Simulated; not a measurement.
# Zr2Si2S2, r2SCAN: a self-consistent calculation at fixed positions

Program: an electronic-structure code (development build), plane waves with its own PAW datasets. The cell is a known structure type with other elements put in, then strained and with its atoms displaced. It was generated, and needn't be a real material.

## Input

Lengths are in Å, energies in eV and positions fractional. Keys for the starting density, mixing and convergence are left out.

```yaml
crystal:
  lattice:
    - [3.420771, -0.026774, 0.012331]
    - [-0.026774, 3.416748, -0.024086]
    - [0.028263, -0.055206, 7.847936]
  atoms:
    - { symbol: Zr, position: [0.95963, 0.472584, 0.267976] }
    - { symbol: Zr, position: [0.52334, 0.050669, 0.731366] }
    - { symbol: Si, position: [0.998433, 0.958932, 0.025423] }
    - { symbol: Si, position: [0.464661, 0.474597, 0.989973] }
    - { symbol: S, position: [0.974843, 0.461173, 0.639913] }
    - { symbol: S, position: [0.546218, 0.015409, 0.401891] }
kpoints:
  mp_grid: { grid: [5, 5, 3], shift: [0.0, 0.0, 0.0] }
magnetization:
  spin_polarized: false
scf:
  occupations: { method: fermi_dirac, width: 0.1204 }
  lower_state_search: "off"
hamiltonian:
  pseudopotentials: { kind: paw }
  xc: r2scan
basis:
  ecutwfc: 500
```

## Result

- Free energy: -11485.0837 eV per cell, -1914.1806 eV per atom (its zero depends on the PAW datasets)
- Energy extrapolated to zero smearing: -11485.0524 eV per cell
- Valence electrons: 44
- k-points at the start of the run: 38
- Spin: not polarised

Electrons near each atom are the smooth valence density's integral over a sphere (radii in Å: Zr 1.40, Si 1.40, S 1.32). The spheres may overlap, only waves up to 11 Å⁻¹ are summed, and the values aren't ionic charges.

| Atom | Electrons |
|---|---|
| Zr 1 | 10.37 |
| Zr 2 | 10.56 |
| Si 3 | 3.94 |
| Si 4 | 3.94 |
| S 5 | 5.81 |
| S 6 | 5.68 |

Long-wave Fourier components of the smooth valence density, as the integral over the cell of the density times exp(-iG·r), in electrons:

| h k l | d, Å | Re | Im |
|---|---|---|---|
| 0 0 1 | 7.847 | -3.49 | 0.69 |
| 0 0 2 | 3.924 | -10.7 | -0.59 |
| 1 0 0 | 3.420 | -0.03 | 3.88 |
| 0 1 0 | 3.416 | -0.18 | -4.32 |
| 0 1 -1 | 3.148 | -1.99 | -6.81 |
| 1 0 1 | 3.144 | 1.32 | -10.3 |
| 1 0 -1 | 3.127 | -0.29 | 7.15 |
| 0 1 1 | 3.116 | 0.74 | 9.02 |
| 0 0 3 | 2.616 | 6.80 | -1.18 |
| 0 1 -2 | 2.595 | 1.55 | 1.03 |
| 1 0 2 | 2.587 | -1.25 | -3.91 |
| 1 0 -2 | 2.569 | -0.57 | -0.03 |
| 0 1 2 | 2.559 | 0.74 | 3.75 |
| 1 -1 0 | 2.436 | -11.3 | -0.76 |

This state isn't known to be the ground state.
